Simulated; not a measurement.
# SmGdCo10, PBE: a self-consistent calculation at fixed positions

Program: an electronic-structure code (development build), plane waves with its own PAW datasets. The cell is a crystal's, with a point defect. It was generated, and needn't be a real material.

## Input

Lengths are in Å, energies in eV and positions fractional. Keys for the starting density, mixing and convergence are left out.

```yaml
crystal:
  lattice:
    - [5.068571, 0.010324, -0.00456]
    - [-2.525345, 4.367374, 0.013793]
    - [-0.007228, 0.021071, 8.051324]
  atoms:
    - { symbol: Sm, position: [0.014062, 0.030245, 0.003907] }
    - { symbol: Gd, position: [0.012642, 0.019255, 0.459877] }
    - { symbol: Co, position: [0.250468, 0.632328, 0.980368] }
    - { symbol: Co, position: [0.324318, 0.641903, 0.47075] }
    - { symbol: Co, position: [0.63854, 0.320439, 0.004561] }
    - { symbol: Co, position: [0.666334, 0.324866, 0.488569] }
    - { symbol: Co, position: [0.445217, 0.992581, 0.244535] }
    - { symbol: Co, position: [0.457222, 0.96737, 0.737989] }
    - { symbol: Co, position: [0.502488, 0.49909, 0.263005] }
    - { symbol: Co, position: [0.525289, 0.507486, 0.732803] }
    - { symbol: Co, position: [0.034631, 0.49615, 0.255042] }
    - { symbol: Co, position: [0.032355, 0.52747, 0.738688] }
kpoints:
  mp_grid: { grid: [4, 4, 3], shift: [0.5, 0.0, 0.0] }
magnetization:
  spin_polarized: false
scf:
  occupations: { method: fermi_dirac }
  lower_state_search: "off"
hamiltonian:
  pseudopotentials: { kind: paw }
  xc: pbe
basis:
  ecutwfc: 420
```

## Result

- Free energy: -68824.4121 eV per cell, -5735.3677 eV per atom (its zero depends on the PAW datasets)
- Energy extrapolated to zero smearing: -68823.3155 eV per cell
- Valence electrons: 204
- k-points at the start of the run: 24
- Spin: not polarised

Electrons near each atom are the smooth valence density's integral over a sphere (radii in Å: Sm 1.40, Gd 1.40, Co 1.39). The spheres may overlap, only waves up to 11 Å⁻¹ are summed, and the values aren't ionic charges.

| Atom | Electrons |
|---|---|
| Sm 1 | 13.74 |
| Gd 2 | 15.90 |
| Co 3 | 16.83 |
| Co 4 | 17.07 |
| Co 5 | 16.63 |
| Co 6 | 16.77 |
| Co 7 | 16.83 |
| Co 8 | 16.73 |
| Co 9 | 16.94 |
| Co 10 | 16.64 |
| Co 11 | 17.01 |
| Co 12 | 16.89 |

Long-wave Fourier components of the smooth valence density, as its integral over the cell times exp(-iG·r), in electrons:

| h k l | d, Å | Re | Im |
|---|---|---|---|
| 0 0 1 | 8.051 | -6.71 | -7.17 |
| 1 0 0 | 4.393 | -26.6 | -18.4 |
| 1 -1 0 | 4.377 | -33.9 | -3.85 |
| 0 1 0 | 4.372 | -36.4 | -1.51 |
| 0 0 2 | 4.026 | -6.74 | 10.6 |
| 1 0 1 | 3.858 | 1.50 | -4.36 |
| 1 0 -1 | 3.855 | 7.27 | -1.27 |
| 1 -1 -1 | 3.853 | -6.12 | 0.32 |
| 0 1 1 | 3.851 | -5.20 | -3.93 |
| 1 -1 1 | 3.839 | -3.97 | -7.56 |
| 0 1 -1 | 3.834 | 8.13 | 0.72 |
| 1 0 2 | 2.970 | 27.7 | 11.2 |
| 0 1 2 | 2.969 | 12.2 | -14.4 |
| 1 -1 -2 | 2.969 | 22.5 | -1.86 |

This state isn't known to be the ground state.
